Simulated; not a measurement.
# Ir4Th2, a composed functional: a self-consistent calculation at fixed positions

Program: an electronic-structure code (development build), plane waves with its own PAW datasets. The cell matches entry 1538761 of the Crystallography Open Database, at 1.047 times its volume per atom.

## Input

Lengths are in Å, energies in eV and positions fractional. Keys for the starting density, mixing and convergence are left out.

```yaml
crystal:
  lattice:
    - [0.0, 3.87995, 3.87995]
    - [3.87995, 0.0, 3.87995]
    - [3.87995, 3.87995, 0.0]
  atoms:
    - { symbol: Ir, position: [0.625, 0.625, 0.625] }
    - { symbol: Ir, position: [0.125, 0.625, 0.625] }
    - { symbol: Ir, position: [0.625, 0.625, 0.125] }
    - { symbol: Ir, position: [0.625, 0.125, 0.625] }
    - { symbol: Th, position: [0.0, 0.0, 0.0] }
    - { symbol: Th, position: [0.25, 0.25, 0.25] }
kpoints:
  mp_grid: { grid: [2, 2, 2], shift: [0, 0, 0] }
magnetization:
  spin_polarized: false
scf:
  occupations: { method: fermi_dirac, width: 0.0406 }
hamiltonian:
  pseudopotentials: { kind: paw }
  xc:
    exchange: pbe
    correlation: pbe
    exx: { coeff: 0.467, omega: 0.254 }
basis:
  ecutwfc: 420
```

## Result

The hybrid ran on the mesh above. Its free energy and density were then corrected to a 4×4×4 mesh, by adding the change that a PBE run showed between the two meshes.

- Free energy: -74235.6228 eV per cell, -12372.6038 eV per atom (its zero depends on the PAW datasets)
- Valence electrons: 92
- k-points at the start of the run: 3
- Spin: not polarised

Electrons near each atom are the smooth valence density's integral over a sphere (radii in Å: Ir 1.40, Th 1.40). The spheres may overlap, only waves up to 11 Å⁻¹ are summed, and the values aren't ionic charges.

| Atom | Electrons |
|---|---|
| Ir 1 | 16.11 |
| Ir 2 | 16.11 |
| Ir 3 | 16.11 |
| Ir 4 | 16.11 |
| Th 5 | 8.50 |
| Th 6 | 8.50 |

Long-wave Fourier components of the smooth valence density, as its integral over the cell times exp(-iG·r), in electrons:

| h k l | d, Å | Re | Im |
|---|---|---|---|
| 0 0 1 | 4.480 | -12.0 | 12.0 |
| 0 1 0 | 4.480 | -12.0 | 12.0 |
| 1 0 0 | 4.480 | -12.0 | 12.0 |
| 1 1 1 | 4.480 | -12.0 | -12.0 |
| 0 1 -1 | 2.744 | 5.88 | 0.00 |
| 1 0 -1 | 2.744 | 5.88 | 0.00 |
| 1 1 2 | 2.744 | 5.88 | 0.00 |
| 1 2 1 | 2.744 | 5.88 | 0.00 |
| 1 -1 0 | 2.744 | 5.88 | 0.00 |
| 2 1 1 | 2.744 | 5.88 | 0.00 |
| 0 1 2 | 2.340 | 12.4 | 12.4 |
| 0 2 1 | 2.340 | 12.4 | 12.4 |
| 1 0 2 | 2.340 | 12.4 | 12.4 |
| 1 1 -1 | 2.340 | 12.4 | -12.4 |

This state isn't known to be the ground state.
